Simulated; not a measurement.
# PdNiBi2, PBE: a self-consistent calculation at fixed positions

Program: an electronic-structure code (development build), plane waves with its own PAW datasets. The cell is disordered. It was generated, and needn't be a real material.

## Input

Lengths are in Å, energies in eV and positions fractional. Keys for the starting density, mixing and convergence are left out.

```yaml
crystal:
  lattice:
    - [4.467075, -0.55836, -0.047688]
    - [-0.67138, 3.94084, -0.125087]
    - [1.091423, -0.183463, 4.998824]
  atoms:
    - { symbol: Pd, position: [0.087105, 0.554172, 0.199238] }
    - { symbol: Ni, position: [0.036922, 0.886959, 0.740579] }
    - { symbol: Bi, position: [0.547187, 0.164801, 0.99101] }
    - { symbol: Bi, position: [0.49642, 0.533923, 0.548055] }
kpoints:
  mp_grid: { grid: [4, 5, 4], shift: [0.5, 0.0, 0.0] }
magnetization:
  spin_polarized: false
scf:
  occupations: { method: fermi_dirac }
  lower_state_search: "off"
hamiltonian:
  pseudopotentials: { kind: paw }
  xc: pbe
basis:
  ecutwfc: 420
```

## Result

- Free energy: -37604.8166 eV per cell, -9401.2041 eV per atom (its zero depends on the PAW datasets)
- Energy extrapolated to zero smearing: -37604.7750 eV per cell
- Valence electrons: 66
- k-points at the start of the run: 40
- Spin: not polarised

Electrons near each atom are the smooth valence density's integral over a sphere (radii in Å: Pd 1.40, Ni 1.38, Bi 1.40). The spheres may overlap, only waves up to 11 Å⁻¹ are summed, and the values aren't ionic charges.

| Atom | Electrons |
|---|---|
| Pd 1 | 17.25 |
| Ni 2 | 17.40 |
| Bi 3 | 12.92 |
| Bi 4 | 12.91 |

Long-wave Fourier components of the smooth valence density, as its integral over the cell times exp(-iG·r), in electrons:

| h k l | d, Å | Re | Im |
|---|---|---|---|
| 0 0 1 | 5.005 | 4.33 | 5.70 |
| 1 0 0 | 4.236 | 6.81 | -8.21 |
| 0 1 0 | 3.826 | -6.05 | 8.01 |
| 1 0 1 | 3.576 | -0.57 | 1.27 |
| 1 -1 0 | 3.331 | -1.88 | -12.8 |
| 0 1 -1 | 3.108 | 12.9 | -27.0 |
| 1 -1 1 | 3.045 | -4.30 | 15.2 |
| 0 1 1 | 2.975 | 1.96 | 11.0 |
| 1 0 -1 | 2.974 | 5.02 | -0.28 |
| 1 -1 -1 | 2.563 | -26.3 | -22.9 |
| 1 1 0 | 2.516 | 9.47 | 18.4 |
| 0 0 2 | 2.503 | -8.74 | -10.2 |
| 1 0 2 | 2.354 | -31.4 | 4.75 |
| 1 1 1 | 2.324 | -7.75 | 25.8 |

This state isn't known to be the ground state.
